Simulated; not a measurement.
# SmB6, PBE: a self-consistent calculation at fixed positions

Program: an electronic-structure code (development build), plane waves with its own PAW datasets. The cell matches entry 2104763 of the Crystallography Open Database, at 1.031 times its volume per atom.

## Input

Lengths are in Å, energies in eV and positions fractional. Keys for the starting density, mixing and convergence are left out.

```yaml
crystal:
  lattice:
    - [4.17467875, 0.0, 0.0]
    - [0.0, 4.17467875, 0.0]
    - [0.0, 0.0, 4.17467875]
  atoms:
    - { symbol: Sm, position: [0.5, 0.5, 0.5], spin: 5.0 }
    - { symbol: B, position: [0.0, 0.0, 0.2967] }
    - { symbol: B, position: [0.0, 0.0, 0.7033] }
    - { symbol: B, position: [0.2967, 0.0, 0.0] }
    - { symbol: B, position: [0.7033, 0.0, 0.0] }
    - { symbol: B, position: [0.0, 0.2967, 0.0] }
    - { symbol: B, position: [0.0, 0.7033, 0.0] }
kpoints:
  mp_grid: { grid: [4, 4, 4], shift: [0.5, 0.5, 0.5] }
magnetization:
  spin_polarized: true
scf:
  occupations: { method: cold, width: 0.2409 }
hamiltonian:
  pseudopotentials: { kind: paw }
  xc: pbe
basis:
  ecutwfc: 420
```

## Result

- Free energy: -9183.4051 eV per cell, -1311.9150 eV per atom (its zero depends on the PAW datasets)
- Energy extrapolated to zero smearing: -9183.4164 eV per cell
- Valence electrons: 34
- k-points at the start of the run: 4
- Spin: collinear
- Total spin moment of the cell: about 5.8 μB

Electrons near each atom are the smooth valence density's integral over a sphere (radii in Å: Sm 1.40, B 1.15). The spheres may overlap, only waves up to 11 Å⁻¹ are summed, and the values aren't ionic charges. The spin moments are the program's own, from other spheres that don't overlap.

| Atom | Electrons | Spin moment, μB |
|---|---|---|
| Sm 1 | 13.68 | 5.62 |
| B 2 | 3.56 | 0.00 |
| B 3 | 3.56 | 0.00 |
| B 4 | 3.56 | 0.00 |
| B 5 | 3.56 | 0.00 |
| B 6 | 3.56 | 0.00 |
| B 7 | 3.56 | 0.00 |

Long-wave Fourier components of the smooth valence density, as its integral over the cell times exp(-iG·r), in electrons:

| h k l | d, Å | Re | Im |
|---|---|---|---|
| 0 0 1 | 4.175 | -4.21 | 0.00 |
| 0 1 0 | 4.175 | -4.21 | 0.00 |
| 1 0 0 | 4.175 | -4.21 | 0.00 |
| 0 1 1 | 2.952 | 9.75 | 0.00 |
| 0 1 -1 | 2.952 | 9.75 | 0.00 |
| 1 0 1 | 2.952 | 9.75 | 0.00 |
| 1 0 -1 | 2.952 | 9.75 | 0.00 |
| 1 1 0 | 2.952 | 9.75 | 0.00 |
| 1 -1 0 | 2.952 | 9.75 | 0.00 |
| 1 1 1 | 2.410 | -8.60 | 0.00 |
| 1 1 -1 | 2.410 | -8.60 | 0.00 |
| 1 -1 1 | 2.410 | -8.60 | 0.00 |
| 1 -1 -1 | 2.410 | -8.60 | 0.00 |
| 0 0 2 | 2.087 | 7.06 | 0.00 |

This state isn't known to be the ground state. An open f shell has many self-consistent states, and a run often ends in a higher one.
